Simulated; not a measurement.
# Cs2Pd4F10, a composed functional: a self-consistent calculation at fixed positions

Program: an electronic-structure code (development build), plane waves with its own PAW datasets. The cell matches entry 1000425 of the Crystallography Open Database, at 1.000 times its volume per atom.

## Input

Lengths are in Å, energies in eV and positions fractional. Keys for the starting density, mixing and convergence are left out.

```yaml
crystal:
  lattice:
    - [-3.23640965, 3.92639039, 5.35885041]
    - [3.23640965, -3.92639039, 5.35885041]
    - [3.23640965, 3.92639039, -5.35885041]
  atoms:
    - { symbol: Cs, position: [0.638, 0.388, 0.25] }
    - { symbol: Cs, position: [0.362, 0.612, 0.75] }
    - { symbol: Pd, position: [0.0, 0.0, 0.0] }
    - { symbol: Pd, position: [0.5, 0.0, 0.5] }
    - { symbol: Pd, position: [0.0, 0.0, 0.5] }
    - { symbol: Pd, position: [0.0, 0.5, 0.0] }
    - { symbol: F, position: [0.333, 0.083, 0.25] }
    - { symbol: F, position: [0.667, 0.917, 0.75] }
    - { symbol: F, position: [0.046, 0.369, 0.177] }
    - { symbol: F, position: [0.692, 0.869, 0.323] }
    - { symbol: F, position: [0.954, 0.131, 0.323] }
    - { symbol: F, position: [0.308, 0.631, 0.177] }
    - { symbol: F, position: [0.954, 0.631, 0.823] }
    - { symbol: F, position: [0.308, 0.131, 0.677] }
    - { symbol: F, position: [0.046, 0.869, 0.677] }
    - { symbol: F, position: [0.692, 0.369, 0.823] }
kpoints:
  mp_grid: { grid: [3, 3, 4], shift: [0.0, 0.0, 0.5] }
magnetization:
  spin_polarized: false
scf:
  occupations: { method: fermi_dirac }
  lower_state_search: "off"
hamiltonian:
  pseudopotentials: { kind: paw }
  xc: { exchange: r2scan, correlation: pbesol }
basis:
  ecutwfc: 500
```

## Result

- Free energy: -47480.8131 eV per cell, -2967.5508 eV per atom (its zero depends on the PAW datasets)
- Energy extrapolated to zero smearing: -47480.6408 eV per cell
- Valence electrons: 160
- k-points at the start of the run: 18
- Spin: not polarised

Electrons near each atom are the smooth valence density's integral over a sphere (radii in Å: Cs 1.40, Pd 1.40, F 0.96). The spheres may overlap, only waves up to 11 Å⁻¹ are summed, and the values aren't ionic charges.

| Atom | Electrons |
|---|---|
| Cs 1 | 6.70 |
| Cs 2 | 6.70 |
| Pd 3 | 17.04 |
| Pd 4 | 17.04 |
| Pd 5 | 17.47 |
| Pd 6 | 17.47 |
| F 7 | 6.70 |
| F 8 | 6.70 |
| F 9 | 6.74 |
| F 10 | 6.74 |
| F 11 | 6.74 |
| F 12 | 6.74 |
| F 13 | 6.74 |
| F 14 | 6.74 |
| F 15 | 6.74 |
| F 16 | 6.74 |

Long-wave Fourier components of the smooth valence density, as its integral over the cell times exp(-iG·r), in electrons:

| h k l | d, Å | Re | Im |
|---|---|---|---|
| 0 1 -1 | 6.335 | -32.7 | 0.00 |
| 1 0 0 | 6.335 | 32.7 | 0.00 |
| 0 1 0 | 5.541 | 32.8 | 0.00 |
| 1 0 -1 | 5.541 | 32.8 | 0.00 |
| 1 1 -1 | 5.359 | 12.5 | 0.00 |
| 1 -1 1 | 3.926 | 8.18 | 0.00 |
| 0 2 -1 | 3.654 | 2.18 | 0.00 |
| 1 1 0 | 3.654 | -2.18 | 0.00 |
| 1 1 -2 | 3.654 | 2.18 | 0.00 |
| 2 0 -1 | 3.654 | -2.18 | 0.00 |
| 1 2 -2 | 3.252 | 26.2 | 0.00 |
| 2 1 -1 | 3.252 | -26.2 | 0.00 |
| 1 -1 -1 | 3.236 | -26.9 | 0.00 |
| 1 -2 1 | 3.204 | 19.4 | 0.00 |

This state isn't known to be the ground state.
